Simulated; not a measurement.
# O8Te2Se2, r2SCAN: a self-consistent calculation at fixed positions

Program: an electronic-structure code (development build), plane waves with its own PAW datasets. The cell is a slab in vacuum. It was generated, and needn't be a real material.

## Input

Lengths are in Å, energies in eV and positions fractional. Keys for the starting density, mixing and convergence are left out.

```yaml
crystal:
  lattice:
    - [7.878005, 0.0, 0.0]
    - [-1.598328, 7.055695, 0.0]
    - [0.0, 0.0, 14.530794]
  atoms:
    - { symbol: O, position: [0.512147, 0.005263, 0.167499] }
    - { symbol: Te, position: [0.070745, 0.198947, 0.023187] }
    - { symbol: O, position: [0.004005, 0.317039, 0.154571] }
    - { symbol: O, position: [0.936207, 0.014222, 0.08417] }
    - { symbol: O, position: [0.288424, 0.107463, 0.10016] }
    - { symbol: O, position: [0.668279, 0.466543, 0.054013] }
    - { symbol: Se, position: [0.061497, 0.529382, 0.191926] }
    - { symbol: Te, position: [0.832623, 0.727964, 0.031155] }
    - { symbol: O, position: [0.710501, 0.708592, 0.145349] }
    - { symbol: O, position: [0.269521, 0.569551, 0.189197] }
    - { symbol: O, position: [0.019449, 0.635798, 0.097862] }
    - { symbol: Se, position: [0.319524, 0.009033, 0.19461] }
kpoints:
  mp_grid: { grid: [3, 3, 1], shift: [0.0, 0.0, 0.0] }
magnetization:
  spin_polarized: false
scf:
  occupations: { method: gaussian, width: 0.2865 }
  lower_state_search: "off"
hamiltonian:
  pseudopotentials: { kind: paw }
  xc: r2scan
basis:
  ecutwfc: 500
```

## Result

- Free energy: -29473.9287 eV per cell, -2456.1607 eV per atom (its zero depends on the PAW datasets)
- Energy extrapolated to zero smearing: -29473.7409 eV per cell
- Valence electrons: 112
- k-points at the start of the run: 5
- Spin: not polarised

Electrons near each atom are the smooth valence density's integral over a sphere (radii in Å: O 0.95, Te 1.40, Se 1.40). The spheres may overlap, only waves up to 11 Å⁻¹ are summed, and the values aren't ionic charges.

| Atom | Electrons |
|---|---|
| O 1 | 5.76 |
| Te 2 | 14.38 |
| O 3 | 5.88 |
| O 4 | 5.81 |
| O 5 | 5.85 |
| O 6 | 5.41 |
| Se 7 | 17.82 |
| Te 8 | 14.31 |
| O 9 | 5.50 |
| O 10 | 5.80 |
| O 11 | 5.94 |
| Se 12 | 16.87 |

Long-wave Fourier components of the smooth valence density, as the integral over the cell of the density times exp(-iG·r), in electrons:

| h k l | d, Å | Re | Im |
|---|---|---|---|
| 0 0 1 | 14.531 | 74.0 | -67.0 |
| 1 0 0 | 7.683 | 31.7 | -11.2 |
| 0 0 2 | 7.265 | 4.77 | -68.3 |
| 0 1 0 | 7.056 | -0.05 | 4.01 |
| 1 0 1 | 6.792 | 9.10 | -9.42 |
| 1 0 -1 | 6.792 | 43.4 | 14.5 |
| 0 1 1 | 6.347 | 5.39 | 2.39 |
| 0 1 -1 | 6.347 | -3.37 | 0.24 |
| 1 -1 0 | 5.885 | 1.79 | -9.42 |
| 1 -1 1 | 5.455 | 9.89 | 8.88 |
| 1 -1 -1 | 5.455 | 21.0 | -22.6 |
| 1 0 2 | 5.279 | 7.56 | 7.93 |
| 1 0 -2 | 5.279 | 23.1 | 39.1 |
| 0 1 2 | 5.062 | 6.23 | -3.36 |

This state isn't known to be the ground state.
